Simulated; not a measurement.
# I2Sb2, PBE: a self-consistent calculation at fixed positions

Program: an electronic-structure code (development build), plane waves with its own PAW datasets. The cell is a known structure type with other elements put in, then strained and with its atoms displaced. It was generated, and needn't be a real material.

## Input

Lengths are in Å, energies in eV and positions fractional. Keys for the starting density, mixing and convergence are left out.

```yaml
crystal:
  lattice:
    - [2.506163, 4.132758, 0.018703]
    - [-2.407151, 4.075593, -0.073062]
    - [0.121519, -0.04156, 6.690319]
  atoms:
    - { symbol: I, position: [0.973154, 0.044278, 0.984836] }
    - { symbol: I, position: [0.989889, 0.977363, 0.478254] }
    - { symbol: Sb, position: [0.329147, 0.340135, 0.251877] }
    - { symbol: Sb, position: [0.684479, 0.672268, 0.785743] }
kpoints:
  mp_grid: { grid: [4, 4, 3], shift: [0.0, 0.5, 0.0] }
magnetization:
  spin_polarized: false
scf:
  occupations: { method: fermi_dirac }
  lower_state_search: "off"
hamiltonian:
  pseudopotentials: { kind: paw }
  xc: pbe
basis:
  ecutwfc: 420
```

## Result

- Free energy: -27992.1334 eV per cell, -6998.0333 eV per atom (its zero depends on the PAW datasets)
- Energy extrapolated to zero smearing: -27992.0775 eV per cell
- Valence electrons: 64
- k-points at the start of the run: 24
- Spin: not polarised

Electrons near each atom are the smooth valence density's integral over a sphere (radii in Å: I 1.40, Sb 1.40). The spheres may overlap, only waves up to 11 Å⁻¹ are summed, and the values aren't ionic charges.

| Atom | Electrons |
|---|---|
| I 1 | 15.04 |
| I 2 | 15.04 |
| Sb 3 | 12.90 |
| Sb 4 | 12.92 |

Long-wave Fourier components of the smooth valence density, as its integral over the cell times exp(-iG·r), in electrons:

| h k l | d, Å | Re | Im |
|---|---|---|---|
| 0 0 1 | 6.686 | 2.82 | -0.94 |
| 1 0 0 | 4.259 | 15.6 | 3.36 |
| 0 1 0 | 4.169 | 13.5 | -1.22 |
| 1 1 0 | 4.103 | 12.6 | 2.16 |
| 1 0 1 | 3.634 | -19.0 | 3.79 |
| 0 1 -1 | 3.600 | 15.4 | -2.98 |
| 1 0 -1 | 3.552 | 16.8 | 2.93 |
| 1 1 -1 | 3.518 | -17.8 | -3.72 |
| 0 1 1 | 3.478 | -17.6 | -2.35 |
| 1 1 1 | 3.476 | 15.5 | -6.96 |
| 0 0 2 | 3.343 | 3.17 | 9.40 |
| 1 0 2 | 2.662 | 20.5 | 5.09 |
| 0 1 -2 | 2.658 | 27.4 | -3.21 |
| 1 1 -2 | 2.609 | 22.8 | -2.28 |

This state isn't known to be the ground state.
